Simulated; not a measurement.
# NiTb, a composed functional: a self-consistent calculation at fixed positions

Program: an electronic-structure code (development build), plane waves with its own PAW datasets. The cell is a known structure type with other elements put in, at an estimated volume. It was generated, and needn't be a real material.

## Input

Lengths are in Å, energies in eV and positions fractional. Keys for the starting density, mixing and convergence are left out.

```yaml
crystal:
  lattice:
    - [3.352436, 0.0, 0.0]
    - [0.0, 3.352436, 0.0]
    - [0.0, 0.0, 3.392195]
  atoms:
    - { symbol: Ni, position: [0.0, 0.0, 0.0] }
    - { symbol: Tb, position: [0.5, 0.5, 0.5] }
kpoints:
  mp_grid: { grid: [5, 5, 5], shift: [0.5, 0.5, 0.0] }
magnetization:
  spin_polarized: false
scf:
  occupations: { method: fermi_dirac }
  lower_state_search: "off"
hamiltonian:
  pseudopotentials: { kind: paw }
  xc: { exchange: slater, correlation: vwn5 }
basis:
  ecutwfc: 420
```

## Result

- Free energy: -15504.0238 eV per cell, -7752.0119 eV per atom (its zero depends on the PAW datasets)
- Energy extrapolated to zero smearing: -15503.6144 eV per cell
- Valence electrons: 37
- k-points at the start of the run: 18
- Spin: not polarised

Electrons near each atom are the smooth valence density's integral over a sphere (radii in Å: Ni 1.38, Tb 1.40). The spheres may overlap, only waves up to 11 Å⁻¹ are summed, and the values aren't ionic charges.

| Atom | Electrons |
|---|---|
| Ni 1 | 17.54 |
| Tb 2 | 16.98 |

Long-wave Fourier components of the smooth valence density, as the integral over the cell of the density times exp(-iG·r), in electrons:

| h k l | d, Å | Re | Im |
|---|---|---|---|
| 0 0 1 | 3.392 | 1.73 | 0.00 |
| 0 1 0 | 3.352 | 1.74 | 0.00 |
| 1 0 0 | 3.352 | 1.74 | 0.00 |
| 0 1 1 | 2.385 | 21.4 | 0.00 |
| 0 1 -1 | 2.385 | 21.4 | 0.00 |
| 1 0 1 | 2.385 | 21.4 | 0.00 |
| 1 0 -1 | 2.385 | 21.4 | 0.00 |
| 1 1 0 | 2.370 | 21.3 | 0.00 |
| 1 -1 0 | 2.370 | 21.3 | 0.00 |
| 1 1 1 | 1.943 | 2.73 | 0.00 |
| 1 1 -1 | 1.943 | 2.73 | 0.00 |
| 1 -1 1 | 1.943 | 2.73 | 0.00 |
| 1 -1 -1 | 1.943 | 2.73 | 0.00 |
| 0 0 2 | 1.696 | 14.9 | 0.00 |

This state isn't known to be the ground state. Spin polarisation was switched off, and a magnetic state may lie much lower.
